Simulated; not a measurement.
# O2, a composed functional: a self-consistent calculation at fixed positions

Program: an electronic-structure code (development build), plane waves with its own PAW datasets. The system is an isolated atom, molecule or cluster in a periodic box.

## Input

Lengths are in Å, energies in eV and positions fractional. Keys for the starting density, mixing and convergence are left out.

```yaml
crystal:
  lattice:
    - [12.227388, 0.0, 0.0]
    - [0.0, 9.490433, 0.0]
    - [0.0, 0.0, 11.125986]
  atoms:
    - { symbol: O, position: [0.032448, 0.147989, 0.405628] }
    - { symbol: O, position: [0.08782, 0.135269, 0.486201] }
kpoints:
  mp_grid: { grid: [1, 1, 1], shift: [0.0, 0.0, 0.0] }
magnetization:
  spin_polarized: false
scf:
  occupations: { method: fermi_dirac }
  lower_state_search: "off"
hamiltonian:
  pseudopotentials: { kind: paw }
  xc: { exchange: rpw86, correlation: none }
basis:
  ecutwfc: 420
```

## Result

- Free energy: -1125.4890 eV per cell, -562.7445 eV per atom (its zero depends on the PAW datasets)
- Energy extrapolated to zero smearing: -1125.3503 eV per cell
- Valence electrons: 12
- k-points at the start of the run: 1
- Spin: not polarised

Electrons near each atom are the smooth valence density's integral over a sphere (radii in Å: O 0.95). The spheres may overlap, only waves up to 11 Å⁻¹ are summed, and the values aren't ionic charges.

| Atom | Electrons |
|---|---|
| O 1 | 6.15 |
| O 2 | 6.15 |

Long-wave Fourier components of the smooth valence density, as its integral over the cell times exp(-iG·r), in electrons:

| h k l | d, Å | Re | Im |
|---|---|---|---|
| 1 0 0 | 12.227 | 10.7 | -4.26 |
| 0 0 1 | 11.126 | -10.6 | -3.76 |
| 0 1 0 | 9.490 | 7.26 | -8.96 |
| 1 0 1 | 8.229 | -10.3 | 0.39 |
| 1 0 -1 | 8.229 | -8.57 | 7.48 |
| 1 1 0 | 7.497 | 3.34 | -10.7 |
| 1 -1 0 | 7.497 | 9.61 | 5.40 |
| 0 1 1 | 7.220 | -9.36 | 5.73 |
| 0 1 -1 | 7.220 | -3.59 | 10.1 |
| 1 1 1 | 6.217 | -6.08 | 8.11 |
| 1 1 -1 | 6.217 | 0.40 | 10.9 |
| 1 -1 1 | 6.217 | -6.42 | -7.34 |
| 1 -1 -1 | 6.217 | -10.8 | -1.88 |
| 2 0 0 | 6.114 | 7.48 | -7.04 |

This state isn't known to be the ground state.
